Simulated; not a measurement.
# Bi2NdIO4Mg4, r2SCAN: a self-consistent calculation at fixed positions

Program: an electronic-structure code (development build), plane waves with its own PAW datasets. The cell is a stack of two films. It was generated, and needn't be a real material.

## Input

Lengths are in Å, energies in eV and positions fractional. Keys for the starting density, mixing and convergence are left out.

```yaml
crystal:
  lattice:
    - [3.627458, 0.003737, 0.003808]
    - [-0.004782, -4.628195, 0.012735]
    - [0.016599, -0.043387, 15.715246]
  atoms:
    - { symbol: Bi, position: [0.376262, 0.791145, 0.218763] }
    - { symbol: Bi, position: [0.346303, 0.802496, 0.506538] }
    - { symbol: Nd, position: [0.944632, 0.303588, 0.351811] }
    - { symbol: I, position: [0.908322, 0.228533, 0.083351] }
    - { symbol: O, position: [0.867128, 0.856299, 0.278365] }
    - { symbol: O, position: [0.387804, 0.330913, 0.268662] }
    - { symbol: O, position: [0.874598, 0.812923, 0.429813] }
    - { symbol: O, position: [0.430416, 0.356492, 0.454086] }
    - { symbol: Mg, position: [0.901845, 0.502121, 0.654695] }
    - { symbol: Mg, position: [0.375498, 0.452948, 0.843221] }
    - { symbol: Mg, position: [0.376289, 0.008357, 0.703643] }
    - { symbol: Mg, position: [0.891324, 0.019586, 0.90753] }
kpoints:
  mp_grid: { grid: [5, 4, 2], shift: [0.0, 0.0, 0.5] }
magnetization:
  spin_polarized: false
scf:
  occupations: { method: fermi_dirac }
  lower_state_search: standard
hamiltonian:
  pseudopotentials: { kind: paw }
  xc: r2scan
basis:
  ecutwfc: 500
```

## Result

- Free energy: -49674.0312 eV per cell, -4139.5026 eV per atom (its zero depends on the PAW datasets)
- Energy extrapolated to zero smearing: -49673.8294 eV per cell
- Valence electrons: 125
- k-points at the start of the run: 20
- Spin: not polarised

Electrons near each atom are the smooth valence density's integral over a sphere (radii in Å: Bi 1.40, Nd 1.40, I 1.40, O 0.95, Mg 1.40). The spheres may overlap, only waves up to 11 Å⁻¹ are summed, and the values aren't ionic charges.

| Atom | Electrons |
|---|---|
| Bi 1 | 12.86 |
| Bi 2 | 12.81 |
| Nd 3 | 11.65 |
| I 4 | 15.14 |
| O 5 | 5.81 |
| O 6 | 5.76 |
| O 7 | 5.69 |
| O 8 | 5.63 |
| Mg 9 | 8.83 |
| Mg 10 | 8.80 |
| Mg 11 | 8.81 |
| Mg 12 | 8.75 |

Long-wave Fourier components of the smooth valence density, as its integral over the cell times exp(-iG·r), in electrons:

| h k l | d, Å | Re | Im |
|---|---|---|---|
| 0 0 1 | 15.715 | -12.9 | -17.8 |
| 0 0 2 | 7.857 | -8.26 | 6.27 |
| 0 0 3 | 5.238 | -3.51 | 0.09 |
| 0 1 0 | 4.628 | 4.61 | -5.19 |
| 0 1 1 | 4.446 | 5.45 | -19.3 |
| 0 1 -1 | 4.433 | 7.00 | -14.3 |
| 0 1 2 | 3.998 | 5.79 | -4.18 |
| 0 1 -2 | 3.978 | 0.04 | -0.24 |
| 0 0 4 | 3.929 | -0.76 | 6.55 |
| 1 0 0 | 3.627 | 5.29 | -4.67 |
| 1 0 1 | 3.536 | 12.9 | 3.02 |
| 1 0 -1 | 3.533 | 4.87 | 14.4 |
| 0 1 3 | 3.478 | -19.2 | -14.1 |
| 0 1 -3 | 3.459 | 18.5 | -18.1 |

This state isn't known to be the ground state.
